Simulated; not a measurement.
# CdBiS2, r2SCAN with spin-orbit coupling: a self-consistent calculation at fixed positions

Program: an electronic-structure code (development build), plane waves with its own PAW datasets. The cell is a known structure type with other elements put in, at an estimated volume. It was generated, and needn't be a real material.

## Input

Lengths are in Å, energies in eV and positions fractional. Keys for the starting density, mixing and convergence are left out.

```yaml
crystal:
  lattice:
    - [1.832895, 3.174665, 0.0]
    - [-1.832895, 3.174665, 0.0]
    - [0.0, 0.0, 6.848842]
  atoms:
    - { symbol: Cd, position: [0.0, 0.0, 0.0] }
    - { symbol: Bi, position: [0.0, 0.0, 0.5] }
    - { symbol: S, position: [0.3333, 0.3334, 0.245] }
    - { symbol: S, position: [0.6667, 0.6666, 0.755] }
kpoints:
  mp_grid: { grid: [6, 6, 3], shift: [0.0, 0.0, 0.0] }
magnetization:
  noncollinear: true
  spin_orbit: true
scf:
  occupations: { method: fermi_dirac, width: 0.0363 }
hamiltonian:
  pseudopotentials: { kind: paw_fr }
  xc: r2scan
basis:
  ecutwfc: 500
```

## Result

- Free energy: -22448.9343 eV per cell, -5612.2336 eV per atom (its zero depends on the PAW datasets)
- Energy extrapolated to zero smearing: -22448.9303 eV per cell
- Valence electrons: 47
- k-points at the start of the run: 34
- Spin: spinor wavefunctions, with every site's spin moment under 0.01 μB

Electrons near each atom are the smooth valence density's integral over a sphere (radii in Å: Cd 1.40, Bi 1.40, S 1.32). The spheres may overlap, only waves up to 11 Å⁻¹ are summed, and the values aren't ionic charges.

| Atom | Electrons |
|---|---|
| Cd 1 | 18.73 |
| Bi 2 | 12.88 |
| S 3 | 5.43 |
| S 4 | 5.43 |

Long-wave Fourier components of the smooth valence density, as its integral over the cell times exp(-iG·r), in electrons:

| h k l | d, Å | Re | Im |
|---|---|---|---|
| 0 0 1 | 6.849 | 5.68 | 0.00 |
| 0 0 2 | 3.424 | 17.0 | 0.00 |
| 0 1 0 | 3.175 | 19.4 | 0.00 |
| 1 0 0 | 3.175 | 19.4 | 0.00 |
| 1 1 0 | 3.175 | 19.4 | 0.00 |
| 0 1 1 | 2.880 | 1.19 | 0.00 |
| 0 1 -1 | 2.880 | 9.72 | 0.00 |
| 1 0 1 | 2.880 | 1.19 | 0.00 |
| 1 0 -1 | 2.880 | 9.72 | 0.00 |
| 1 1 1 | 2.880 | 9.72 | 0.00 |
| 1 1 -1 | 2.880 | 1.19 | 0.00 |
| 0 1 2 | 2.328 | 18.1 | 0.00 |
| 0 1 -2 | 2.328 | 18.3 | 0.00 |
| 1 0 2 | 2.328 | 18.1 | 0.00 |

This state isn't known to be the ground state.
